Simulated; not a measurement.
# S, r2SCAN: a self-consistent calculation at fixed positions

Program: an electronic-structure code (development build), plane waves with its own PAW datasets. The system is an isolated atom, molecule or cluster in a periodic box.

## Input

Lengths are in Å, energies in eV and positions fractional. Keys for the starting density, mixing and convergence are left out.

```yaml
crystal:
  lattice:
    - [8.996938, 0.0, 0.0]
    - [0.0, 10.887202, 0.0]
    - [0.0, 0.0, 9.640295]
  atoms:
    - { symbol: S, position: [0.970352, 0.584501, 0.478676] }
kpoints:
  mp_grid: { grid: [1, 1, 1], shift: [0.0, 0.0, 0.0] }
magnetization:
  spin_polarized: false
scf:
  occupations: { method: fermi_dirac, width: 0.029 }
  lower_state_search: "off"
hamiltonian:
  pseudopotentials: { kind: paw }
  xc: r2scan
basis:
  ecutwfc: 500
```

## Result

- Free energy: -901.4359 eV per cell, -901.4359 eV per atom (its zero depends on the PAW datasets)
- Energy extrapolated to zero smearing: -901.3805 eV per cell
- Valence electrons: 6
- k-points at the start of the run: 1
- Spin: not polarised

Electrons near each atom are the smooth valence density's integral over a sphere (radii in Å: S 1.32). The spheres may overlap, only waves up to 11 Å⁻¹ are summed, and the values aren't ionic charges.

| Atom | Electrons |
|---|---|
| S 1 | 4.69 |

Long-wave Fourier components of the smooth valence density, as its integral over the cell times exp(-iG·r), in electrons:

| h k l | d, Å | Re | Im |
|---|---|---|---|
| 0 1 0 | 10.887 | -4.82 | 2.83 |
| 0 0 1 | 9.640 | -5.44 | -0.73 |
| 1 0 0 | 8.997 | 5.32 | 1.00 |
| 0 1 1 | 7.218 | 4.72 | -1.98 |
| 0 1 -1 | 7.218 | 4.03 | -3.16 |
| 1 1 0 | 6.935 | -4.76 | 1.71 |
| 1 -1 0 | 6.935 | -3.81 | -3.32 |
| 1 0 1 | 6.577 | -4.71 | -1.56 |
| 1 0 -1 | 6.577 | -4.95 | -0.26 |
| 1 1 1 | 5.630 | 4.53 | -0.97 |
| 1 1 -1 | 5.630 | 4.11 | -2.13 |
| 1 -1 1 | 5.630 | 3.05 | 3.48 |
| 1 -1 -1 | 5.630 | 3.87 | 2.55 |
| 0 2 0 | 5.444 | 2.22 | -3.97 |

This state isn't known to be the ground state.
